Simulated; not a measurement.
# BSi2Ir6, HSE06: a self-consistent calculation at fixed positions

Program: an electronic-structure code (development build), plane waves with its own PAW datasets. The cell is a known structure type with other elements put in, at an estimated volume. It was generated, and needn't be a real material.

## Input

Lengths are in Å, energies in eV and positions fractional. Keys for the starting density, mixing and convergence are left out.

```yaml
crystal:
  lattice:
    - [6.576821, 0.0, 0.0]
    - [-3.28841, 5.695699, 0.0]
    - [0.0, 0.0, 3.118738]
  atoms:
    - { symbol: B, position: [0.0, 0.0, 0.5] }
    - { symbol: Si, position: [0.3333, 0.6667, 0.0] }
    - { symbol: Si, position: [0.6667, 0.3333, 0.0] }
    - { symbol: Ir, position: [0.608, 0.0, 0.5] }
    - { symbol: Ir, position: [0.392, 0.392, 0.5] }
    - { symbol: Ir, position: [0.0, 0.608, 0.5] }
    - { symbol: Ir, position: [0.247, 0.0, 0.0] }
    - { symbol: Ir, position: [0.753, 0.753, 0.0] }
    - { symbol: Ir, position: [0.0, 0.247, 0.0] }
kpoints:
  mp_grid: { grid: [2, 2, 4], shift: [0, 0, 0] }
magnetization:
  spin_polarized: false
scf:
  occupations: { method: gaussian, width: 0.2836 }
hamiltonian:
  pseudopotentials: { kind: paw }
  xc: hse06
basis:
  ecutwfc: 420
```

## Result

The hybrid ran on the mesh above. Its free energy and density were then corrected to a 3×3×6 mesh, by adding the change that a PBE run showed between the two meshes.

- Free energy: -73051.4144 eV per cell, -8116.8238 eV per atom (its zero depends on the PAW datasets)
- Valence electrons: 113
- k-points at the start of the run: 9
- Spin: not polarised

Electrons near each atom are the smooth valence density's integral over a sphere (radii in Å: B 1.15, Si 1.40, Ir 1.40). The spheres may overlap, only waves up to 11 Å⁻¹ are summed, and the values aren't ionic charges.

| Atom | Electrons |
|---|---|
| B 1 | 3.06 |
| Si 2 | 3.97 |
| Si 3 | 3.97 |
| Ir 4 | 16.22 |
| Ir 5 | 16.22 |
| Ir 6 | 16.22 |
| Ir 7 | 16.31 |
| Ir 8 | 16.31 |
| Ir 9 | 16.31 |

Long-wave Fourier components of the smooth valence density, as its integral over the cell times exp(-iG·r), in electrons:

| h k l | d, Å | Re | Im |
|---|---|---|---|
| 0 1 0 | 5.696 | 6.53 | 0.00 |
| 1 0 0 | 5.696 | 6.53 | 0.00 |
| 1 -1 0 | 5.696 | 6.53 | 0.00 |
| 1 1 0 | 3.288 | -20.9 | 2.95 |
| 1 -2 0 | 3.288 | -20.9 | 2.95 |
| 2 -1 0 | 3.288 | -20.9 | -2.95 |
| 0 0 1 | 3.119 | 0.68 | 0.00 |
| 0 2 0 | 2.848 | 4.31 | 0.00 |
| 2 0 0 | 2.848 | 4.31 | 0.00 |
| 2 -2 0 | 2.848 | 4.31 | 0.00 |
| 0 1 1 | 2.736 | 12.5 | 0.00 |
| 0 1 -1 | 2.736 | 12.5 | 0.00 |
| 1 0 1 | 2.736 | 12.5 | 0.00 |
| 1 0 -1 | 2.736 | 12.5 | 0.00 |

This state isn't known to be the ground state.
